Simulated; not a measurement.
# NEr, a composed functional: a self-consistent calculation at fixed positions

Program: an electronic-structure code (development build), plane waves with its own PAW datasets. The cell is a crystal's, with a point defect. It was generated, and needn't be a real material.

## Input

Lengths are in Å, energies in eV and positions fractional. Keys for the starting density, mixing and convergence are left out.

```yaml
crystal:
  lattice:
    - [0.032523, 2.40681, 2.409522]
    - [2.438797, -0.006621, 2.448665]
    - [2.405346, 2.412502, 0.02683]
  atoms:
    - { symbol: "N", position: [0.984168, 0.009373, 0.96764] }
    - { symbol: Er, position: [0.551385, 0.485774, 0.453294] }
kpoints:
  mp_grid: { grid: [6, 6, 6], shift: [0.5, 0.0, 0.0] }
magnetization:
  spin_polarized: false
scf:
  occupations: { method: fermi_dirac }
  lower_state_search: "off"
hamiltonian:
  pseudopotentials: { kind: paw }
  xc: { exchange: { b88: 0.13, pbe: 0.87 }, correlation: vwn5 }
basis:
  ecutwfc: 420
```

## Result

- Free energy: -12563.2339 eV per cell, -6281.6170 eV per atom (its zero depends on the PAW datasets)
- Energy extrapolated to zero smearing: -12563.0061 eV per cell
- Valence electrons: 27
- k-points at the start of the run: 108
- Spin: not polarised

Electrons near each atom are the smooth valence density's integral over a sphere (radii in Å: N 1.02, Er 1.40). The spheres may overlap, only waves up to 11 Å⁻¹ are summed, and the values aren't ionic charges.

| Atom | Electrons |
|---|---|
| N 1 | 4.88 |
| Er 2 | 20.22 |

Long-wave Fourier components of the smooth valence density, as its integral over the cell times exp(-iG·r), in electrons:

| h k l | d, Å | Re | Im |
|---|---|---|---|
| 0 1 0 | 2.815 | -10.5 | -1.44 |
| 1 1 1 | 2.805 | -10.6 | -0.02 |
| 0 0 1 | 2.763 | -9.95 | -3.32 |
| 1 0 0 | 2.755 | -9.76 | 4.69 |
| 1 1 0 | 2.415 | 14.9 | -2.73 |
| 1 0 1 | 2.413 | 15.1 | 0.51 |
| 0 1 1 | 2.405 | 14.2 | 4.99 |
| 1 2 1 | 1.728 | 9.78 | 1.53 |
| 0 1 -1 | 1.711 | 9.52 | -2.06 |
| 1 -1 0 | 1.704 | 8.96 | -3.05 |
| 1 1 2 | 1.703 | 9.01 | 3.47 |
| 2 1 1 | 1.703 | 9.30 | -1.63 |
| 1 0 -1 | 1.681 | 7.97 | -4.79 |
| 1 2 0 | 1.469 | -5.38 | 0.92 |

This state isn't known to be the ground state.
